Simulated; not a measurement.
# Ho2C4, r2SCAN: a self-consistent calculation at fixed positions

Program: an electronic-structure code (development build), plane waves with its own PAW datasets. The cell is a slab in vacuum. It was generated, and needn't be a real material.

## Input

Lengths are in Å, energies in eV and positions fractional. Keys for the starting density, mixing and convergence are left out.

```yaml
crystal:
  lattice:
    - [3.697715, 0.0, 0.0]
    - [-0.010995, -3.86119, 0.0]
    - [0.0, 0.0, 15.732641]
  atoms:
    - { symbol: Ho, position: [0.261661, 0.235449, 0.097478], spin: 4.0 }
    - { symbol: Ho, position: [0.740738, 0.747119, 0.29562], spin: -4.0 }
    - { symbol: C, position: [0.759829, 0.745696, 0.136974] }
    - { symbol: C, position: [0.240817, 0.220643, 0.333469] }
    - { symbol: C, position: [0.757243, 0.744561, 0.054508] }
    - { symbol: C, position: [0.241631, 0.237077, 0.253811] }
kpoints:
  mp_grid: { grid: [5, 5, 1], shift: [0.5, 0.5, 0.0] }
magnetization:
  spin_polarized: true
scf:
  occupations: { method: fermi_dirac }
hamiltonian:
  pseudopotentials: { kind: paw }
  xc: r2scan
basis:
  ecutwfc: 500
```

## Result

- Free energy: -23670.7096 eV per cell, -3945.1183 eV per atom (its zero depends on the PAW datasets)
- Energy extrapolated to zero smearing: -23670.6391 eV per cell
- Valence electrons: 58
- k-points at the start of the run: 13
- Spin: collinear
- Total spin moment of the cell: about 0.0 μB

Electrons near each atom are the smooth valence density's integral over a sphere (radii in Å: Ho 1.40, C 1.06). The spheres may overlap, only waves up to 11 Å⁻¹ are summed, and the values aren't ionic charges. The spin moments are the program's own, from other spheres that don't overlap.

| Atom | Electrons | Spin moment, μB |
|---|---|---|
| Ho 1 | 18.78 | 3.59 |
| Ho 2 | 18.78 | -3.56 |
| C 3 | 4.21 | 0.00 |
| C 4 | 4.25 | 0.01 |
| C 5 | 4.13 | -0.01 |
| C 6 | 4.32 | 0.00 |

Long-wave Fourier components of the smooth valence density, as the integral over the cell of the density times exp(-iG·r), in electrons:

| h k l | d, Å | Re | Im |
|---|---|---|---|
| 0 0 1 | 15.733 | 15.2 | -43.1 |
| 0 0 2 | 7.866 | -12.9 | -10.3 |
| 0 0 3 | 5.244 | 11.1 | -6.71 |
| 0 0 4 | 3.933 | -6.37 | -29.0 |
| 0 1 0 | 3.861 | 1.78 | 0.11 |
| 0 1 1 | 3.750 | 4.44 | -11.7 |
| 0 1 -1 | 3.750 | -2.88 | -9.33 |
| 1 0 0 | 3.698 | -1.37 | 0.01 |
| 1 0 1 | 3.600 | 3.03 | -9.35 |
| 1 0 -1 | 3.600 | -4.04 | -11.4 |
| 0 1 2 | 3.466 | -14.7 | -12.4 |
| 0 1 -2 | 3.466 | 15.0 | -10.8 |
| 1 0 2 | 3.346 | -14.4 | -10.9 |
| 1 0 -2 | 3.346 | 14.9 | -11.8 |

This state isn't known to be the ground state. An open f shell has many self-consistent states, and a run often ends in a higher one.
